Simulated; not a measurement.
# F6NbFe, B3LYP: a self-consistent calculation at fixed positions

Program: an electronic-structure code (development build), plane waves with its own PAW datasets. The cell is a crystal's, with a point defect. It was generated, and needn't be a real material.

## Input

Lengths are in Å, energies in eV and positions fractional. Keys for the starting density, mixing and convergence are left out.

```yaml
crystal:
  lattice:
    - [5.442646, -0.039694, -0.00676]
    - [-2.755699, 4.654302, 0.056263]
    - [-2.738632, 1.617511, 4.659092]
  atoms:
    - { symbol: F, position: [0.287827, 0.232297, 0.258028] }
    - { symbol: F, position: [0.738753, 0.832022, 0.264047] }
    - { symbol: F, position: [0.165776, 0.662841, 0.266916] }
    - { symbol: F, position: [0.673109, 0.798185, 0.719667] }
    - { symbol: F, position: [0.272422, 0.201231, 0.744451] }
    - { symbol: F, position: [0.832963, 0.353095, 0.737081] }
    - { symbol: Nb, position: [0.999543, 0.979378, 0.030084] }
    - { symbol: Fe, position: [0.507636, 0.498778, 0.506184] }
kpoints:
  mp_grid: { grid: [3, 3, 2], shift: [0, 0, 0] }
magnetization:
  spin_polarized: false
scf:
  occupations: { method: fermi_dirac, width: 0.0104 }
hamiltonian:
  pseudopotentials: { kind: paw }
  xc: b3lyp
basis:
  ecutwfc: 420
```

## Result

The hybrid ran on the mesh above. Its free energy and density were then corrected to a 4×4×4 mesh, by adding the change that a BLYP run showed between the two meshes.

- Free energy: -13918.7735 eV per cell, -1739.8467 eV per atom (its zero depends on the PAW datasets)
- Valence electrons: 71
- k-points at the start of the run: 10
- Spin: not polarised

Electrons near each atom are the smooth valence density's integral over a sphere (radii in Å: F 0.96, Nb 1.40, Fe 1.40). The spheres may overlap, only waves up to 11 Å⁻¹ are summed, and the values aren't ionic charges.

| Atom | Electrons |
|---|---|
| F 1 | 6.80 |
| F 2 | 6.79 |
| F 3 | 6.79 |
| F 4 | 6.75 |
| F 5 | 6.77 |
| F 6 | 6.76 |
| Nb 7 | 11.56 |
| Fe 8 | 16.22 |

Long-wave Fourier components of the smooth valence density, as its integral over the cell times exp(-iG·r), in electrons:

| h k l | d, Å | Re | Im |
|---|---|---|---|
| 0 0 1 | 4.637 | -7.96 | -1.12 |
| 1 -1 -1 | 4.491 | -5.58 | 0.95 |
| 1 0 0 | 4.434 | -3.70 | 0.23 |
| 0 1 0 | 4.366 | -3.96 | 0.55 |
| 0 1 1 | 3.897 | 30.3 | -2.69 |
| 1 -1 0 | 3.883 | 29.1 | 0.57 |
| 1 0 -1 | 3.856 | 30.2 | 2.30 |
| 1 -1 -2 | 2.819 | 8.97 | 0.81 |
| 1 0 1 | 2.801 | 8.70 | -4.51 |
| 0 1 -1 | 2.752 | 8.25 | 1.85 |
| 2 -1 -1 | 2.721 | 6.61 | 0.51 |
| 1 -2 -1 | 2.703 | 5.52 | -2.57 |
| 1 1 0 | 2.670 | 0.94 | 1.20 |
| 0 1 2 | 2.410 | -5.51 | -0.16 |

This state isn't known to be the ground state.
